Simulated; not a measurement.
# YNaS2, r2SCAN: a self-consistent calculation at fixed positions

Program: an electronic-structure code (development build), plane waves with its own PAW datasets. The cell matches entry 2019542 of the Crystallography Open Database, at 1.010 times its volume per atom.

## Input

Lengths are in Å, energies in eV and positions fractional. Keys for the starting density, mixing and convergence are left out.

```yaml
crystal:
  lattice:
    - [3.973174, 0.0, 0.0]
    - [-1.986587, 3.440872, 0.0]
    - [-1.986587, 1.146957, 6.64369]
  atoms:
    - { symbol: "Y", position: [0.5, 0.5, 0.5] }
    - { symbol: Na, position: [0.0, 0.0, 0.0] }
    - { symbol: S, position: [0.2426, 0.7574, 0.7278] }
    - { symbol: S, position: [0.7574, 0.2426, 0.2722] }
kpoints:
  mp_grid: { grid: [5, 5, 3], shift: [0.0, 0.0, 0.5] }
magnetization:
  spin_polarized: false
scf:
  occupations: { method: methfessel_paxton, width: 0.1534 }
  lower_state_search: "off"
hamiltonian:
  pseudopotentials: { kind: paw }
  xc: r2scan
basis:
  ecutwfc: 500
```

## Result

- Free energy: -7168.5726 eV per cell, -1792.1431 eV per atom (its zero depends on the PAW datasets)
- Energy extrapolated to zero smearing: -7168.5726 eV per cell
- Valence electrons: 32
- k-points at the start of the run: 24
- Spin: not polarised

Electrons near each atom are the smooth valence density's integral over a sphere (radii in Å: Y 1.40, Na 1.40, S 1.32). The spheres may overlap, only waves up to 11 Å⁻¹ are summed, and the values aren't ionic charges.

| Atom | Electrons |
|---|---|
| Y 1 | 8.80 |
| Na 2 | 8.25 |
| S 3 | 5.43 |
| S 4 | 5.43 |

Long-wave Fourier components of the smooth valence density, as its integral over the cell times exp(-iG·r), in electrons:

| h k l | d, Å | Re | Im |
|---|---|---|---|
| 0 0 1 | 6.644 | -2.24 | 0.00 |
| 1 0 0 | 3.391 | 1.39 | 0.00 |
| 0 1 0 | 3.391 | 1.39 | 0.00 |
| 1 -1 -1 | 3.391 | 1.39 | 0.00 |
| 0 0 2 | 3.322 | 6.65 | 0.00 |
| 1 0 -1 | 3.252 | 6.39 | 0.00 |
| 1 -1 0 | 3.252 | 6.39 | 0.00 |
| 0 1 1 | 3.252 | 6.39 | 0.00 |
| 1 0 1 | 2.831 | 16.1 | 0.00 |
| 0 1 -1 | 2.831 | 16.1 | 0.00 |
| 1 -1 -2 | 2.831 | 16.1 | 0.00 |
| 1 0 -2 | 2.605 | 2.85 | 0.00 |
| 0 1 2 | 2.605 | 2.85 | 0.00 |
| 1 -1 1 | 2.605 | 2.85 | 0.00 |

This state isn't known to be the ground state.
